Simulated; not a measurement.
# O8CsSrNi4, a composed functional: a self-consistent calculation at fixed positions

Program: an electronic-structure code (development build), plane waves with its own PAW datasets. The cell is a known structure type with other elements put in, at an estimated volume. It was generated, and needn't be a real material.

## Input

Lengths are in Å, energies in eV and positions fractional. Keys for the starting density, mixing and convergence are left out.

```yaml
crystal:
  lattice:
    - [5.41773592, 0.0, 0.0]
    - [-2.70886845, 4.69189786, 0.0]
    - [0.0, 0.0, 8.07560323]
  atoms:
    - { symbol: O, position: [0.3333, 0.6667, 0.0] }
    - { symbol: O, position: [0.6667, 0.3333, 0.0] }
    - { symbol: Cs, position: [0.0, 0.0, 0.0] }
    - { symbol: O, position: [0.346, 0.0, 0.297] }
    - { symbol: O, position: [0.0, 0.346, 0.297] }
    - { symbol: O, position: [0.654, 0.654, 0.297] }
    - { symbol: O, position: [0.0, 0.654, 0.703] }
    - { symbol: O, position: [0.654, 0.0, 0.703] }
    - { symbol: O, position: [0.346, 0.346, 0.703] }
    - { symbol: Sr, position: [0.0, 0.0, 0.5] }
    - { symbol: Ni, position: [0.3333, 0.6667, 0.224] }
    - { symbol: Ni, position: [0.3333, 0.6667, 0.776] }
    - { symbol: Ni, position: [0.6667, 0.3333, 0.776] }
    - { symbol: Ni, position: [0.6667, 0.3333, 0.224] }
kpoints:
  mp_grid: { grid: [4, 4, 3], shift: [0.0, 0.0, 0.5] }
magnetization:
  spin_polarized: false
scf:
  occupations: { method: fermi_dirac }
  lower_state_search: "off"
hamiltonian:
  pseudopotentials: { kind: paw }
  xc: { exchange: r2scan, correlation: pbesol }
basis:
  ecutwfc: 500
```

## Result

- Free energy: -37210.5652 eV per cell, -2657.8975 eV per atom (its zero depends on the PAW datasets)
- Energy extrapolated to zero smearing: -37210.3892 eV per cell
- Valence electrons: 139
- k-points at the start of the run: 17
- Spin: not polarised

Electrons near each atom are the smooth valence density's integral over a sphere (radii in Å: O 0.95, Cs 1.40, Sr 1.40, Ni 1.38). The spheres may overlap, only waves up to 11 Å⁻¹ are summed, and the values aren't ionic charges.

| Atom | Electrons |
|---|---|
| O 1 | 5.63 |
| O 2 | 5.63 |
| Cs 3 | 6.75 |
| O 4 | 5.64 |
| O 5 | 5.64 |
| O 6 | 5.64 |
| O 7 | 5.64 |
| O 8 | 5.64 |
| O 9 | 5.64 |
| Sr 10 | 8.04 |
| Ni 11 | 18.39 |
| Ni 12 | 18.39 |
| Ni 13 | 18.39 |
| Ni 14 | 18.39 |

Long-wave Fourier components of the smooth valence density, as its integral over the cell times exp(-iG·r), in electrons:

| h k l | d, Å | Re | Im |
|---|---|---|---|
| 0 0 1 | 8.076 | 11.5 | 0.00 |
| 0 1 0 | 4.692 | -25.6 | 0.00 |
| 1 0 0 | 4.692 | -25.6 | 0.00 |
| 1 -1 0 | 4.692 | -25.6 | 0.00 |
| 0 1 1 | 4.057 | -11.0 | 0.00 |
| 0 1 -1 | 4.057 | -11.0 | 0.00 |
| 1 0 1 | 4.057 | -11.0 | 0.00 |
| 1 0 -1 | 4.057 | -11.0 | 0.00 |
| 1 -1 1 | 4.057 | -11.0 | 0.00 |
| 1 -1 -1 | 4.057 | -11.0 | 0.00 |
| 0 0 2 | 4.038 | -61.2 | 0.00 |
| 0 1 2 | 3.061 | 29.9 | 0.00 |
| 0 1 -2 | 3.061 | 29.9 | 0.00 |
| 1 0 2 | 3.061 | 29.9 | 0.00 |

This state isn't known to be the ground state.
